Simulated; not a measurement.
# NBiCa3, PBE: a self-consistent calculation at fixed positions

Program: an electronic-structure code (development build), plane waves with its own PAW datasets. The cell matches entry 1527230 of the Crystallography Open Database, at 0.994 times its volume per atom.

## Input

Lengths are in Å, energies in eV and positions fractional. Keys for the starting density, mixing and convergence are left out.

```yaml
crystal:
  lattice:
    - [4.878965, 0.0, 0.0]
    - [0.0, 4.878965, 0.0]
    - [0.0, 0.0, 4.878965]
  atoms:
    - { symbol: "N", position: [0.5, 0.5, 0.5] }
    - { symbol: Bi, position: [0.0, 0.0, 0.0] }
    - { symbol: Ca, position: [0.0, 0.5, 0.5] }
    - { symbol: Ca, position: [0.5, 0.0, 0.5] }
    - { symbol: Ca, position: [0.5, 0.5, 0.0] }
kpoints:
  mp_grid: { grid: [4, 4, 4], shift: [0.0, 0.0, 0.0] }
magnetization:
  spin_polarized: false
scf:
  occupations: { method: fermi_dirac }
  lower_state_search: "off"
hamiltonian:
  pseudopotentials: { kind: paw }
  xc: pbe
basis:
  ecutwfc: 420
```

## Result

- Free energy: -18236.2223 eV per cell, -3647.2445 eV per atom (its zero depends on the PAW datasets)
- Energy extrapolated to zero smearing: -18236.2190 eV per cell
- Valence electrons: 50
- k-points at the start of the run: 10
- Spin: not polarised

Electrons near each atom are the smooth valence density's integral over a sphere (radii in Å: N 1.02, Bi 1.40, Ca 1.40). The spheres may overlap, only waves up to 11 Å⁻¹ are summed, and the values aren't ionic charges.

| Atom | Electrons |
|---|---|
| N 1 | 4.74 |
| Bi 2 | 13.01 |
| Ca 3 | 8.54 |
| Ca 4 | 8.54 |
| Ca 5 | 8.54 |

Long-wave Fourier components of the smooth valence density, as its integral over the cell times exp(-iG·r), in electrons:

| h k l | d, Å | Re | Im |
|---|---|---|---|
| 0 0 1 | 4.879 | -0.67 | 0.00 |
| 0 1 0 | 4.879 | -0.67 | 0.00 |
| 1 0 0 | 4.879 | -0.67 | 0.00 |
| 0 1 1 | 3.450 | 6.90 | 0.00 |
| 0 1 -1 | 3.450 | 6.90 | 0.00 |
| 1 0 1 | 3.450 | 6.90 | 0.00 |
| 1 0 -1 | 3.450 | 6.90 | 0.00 |
| 1 1 0 | 3.450 | 6.90 | 0.00 |
| 1 -1 0 | 3.450 | 6.90 | 0.00 |
| 1 1 1 | 2.817 | 20.0 | 0.00 |
| 1 1 -1 | 2.817 | 20.0 | 0.00 |
| 1 -1 1 | 2.817 | 20.0 | 0.00 |
| 1 -1 -1 | 2.817 | 20.0 | 0.00 |
| 0 0 2 | 2.439 | 22.7 | 0.00 |

This state isn't known to be the ground state.
